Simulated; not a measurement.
# Mn6Si6Zr, a composed functional: a self-consistent calculation at fixed positions

Program: an electronic-structure code (development build), plane waves with its own PAW datasets. The cell is a known structure type with other elements put in, then strained and with its atoms displaced. It was generated, and needn't be a real material.

## Input

Lengths are in Å, energies in eV and positions fractional. Keys for the starting density, mixing and convergence are left out.

```yaml
crystal:
  lattice:
    - [2.500238, 4.33311, 0.003401]
    - [-2.496608, 4.331015, 0.026073]
    - [-0.035733, 0.026819, 7.928318]
  atoms:
    - { symbol: Mn, position: [0.481097, 0.505692, 0.254112] }
    - { symbol: Mn, position: [0.506999, 0.994964, 0.250625] }
    - { symbol: Mn, position: [0.999108, 0.507137, 0.252382] }
    - { symbol: Mn, position: [0.007633, 0.482003, 0.75159] }
    - { symbol: Mn, position: [0.503926, 0.005825, 0.741116] }
    - { symbol: Mn, position: [0.493005, 0.508975, 0.744094] }
    - { symbol: Si, position: [0.349845, 0.317712, 0.494335] }
    - { symbol: Si, position: [0.668144, 0.678534, 0.510018] }
    - { symbol: Zr, position: [0.983045, 0.021951, 0.492553] }
    - { symbol: Si, position: [0.000137, 0.984098, 0.168029] }
    - { symbol: Si, position: [0.005769, 0.985305, 0.823404] }
    - { symbol: Si, position: [0.339323, 0.320602, 0.992733] }
    - { symbol: Si, position: [0.665363, 0.678825, 0.006447] }
kpoints:
  mp_grid: { grid: [4, 4, 3], shift: [0.0, 0.0, 0.5] }
magnetization:
  spin_polarized: false
scf:
  occupations: { method: fermi_dirac }
  lower_state_search: "off"
hamiltonian:
  pseudopotentials: { kind: paw }
  xc: { exchange: r2scan, correlation: pbesol }
basis:
  ecutwfc: 500
```

## Result

- Free energy: -31497.3901 eV per cell, -2422.8762 eV per atom (its zero depends on the PAW datasets)
- Energy extrapolated to zero smearing: -31497.1011 eV per cell
- Valence electrons: 126
- k-points at the start of the run: 26
- Spin: not polarised

Electrons near each atom are the smooth valence density's integral over a sphere (radii in Å: Mn 1.40, Si 1.40, Zr 1.40). The spheres may overlap, only waves up to 11 Å⁻¹ are summed, and the values aren't ionic charges.

| Atom | Electrons |
|---|---|
| Mn 1 | 15.08 |
| Mn 2 | 15.16 |
| Mn 3 | 15.09 |
| Mn 4 | 15.10 |
| Mn 5 | 15.20 |
| Mn 6 | 15.09 |
| Si 7 | 3.94 |
| Si 8 | 3.90 |
| Zr 9 | 10.14 |
| Si 10 | 3.54 |
| Si 11 | 3.53 |
| Si 12 | 3.60 |
| Si 13 | 3.57 |

Long-wave Fourier components of the smooth valence density, as its integral over the cell times exp(-iG·r), in electrons:

| h k l | d, Å | Re | Im |
|---|---|---|---|
| 0 0 1 | 7.928 | -9.33 | -0.33 |
| 1 1 0 | 4.332 | -17.0 | 1.70 |
| 1 0 0 | 4.330 | -16.9 | -0.72 |
| 0 1 0 | 4.327 | -16.0 | -0.52 |
| 0 0 2 | 3.964 | -58.9 | -0.39 |
| 0 1 1 | 3.816 | -3.27 | 0.92 |
| 1 1 1 | 3.812 | -3.92 | -0.02 |
| 1 0 -1 | 3.807 | -4.28 | -0.50 |
| 1 0 1 | 3.793 | -4.16 | -1.31 |
| 1 1 -1 | 3.791 | -7.65 | 0.48 |
| 0 1 -1 | 3.780 | -8.00 | 1.47 |
| 0 1 2 | 2.939 | 23.9 | -2.03 |
| 1 1 2 | 2.934 | 22.7 | -0.60 |
| 1 0 -2 | 2.930 | 22.4 | -0.20 |

This state isn't known to be the ground state.
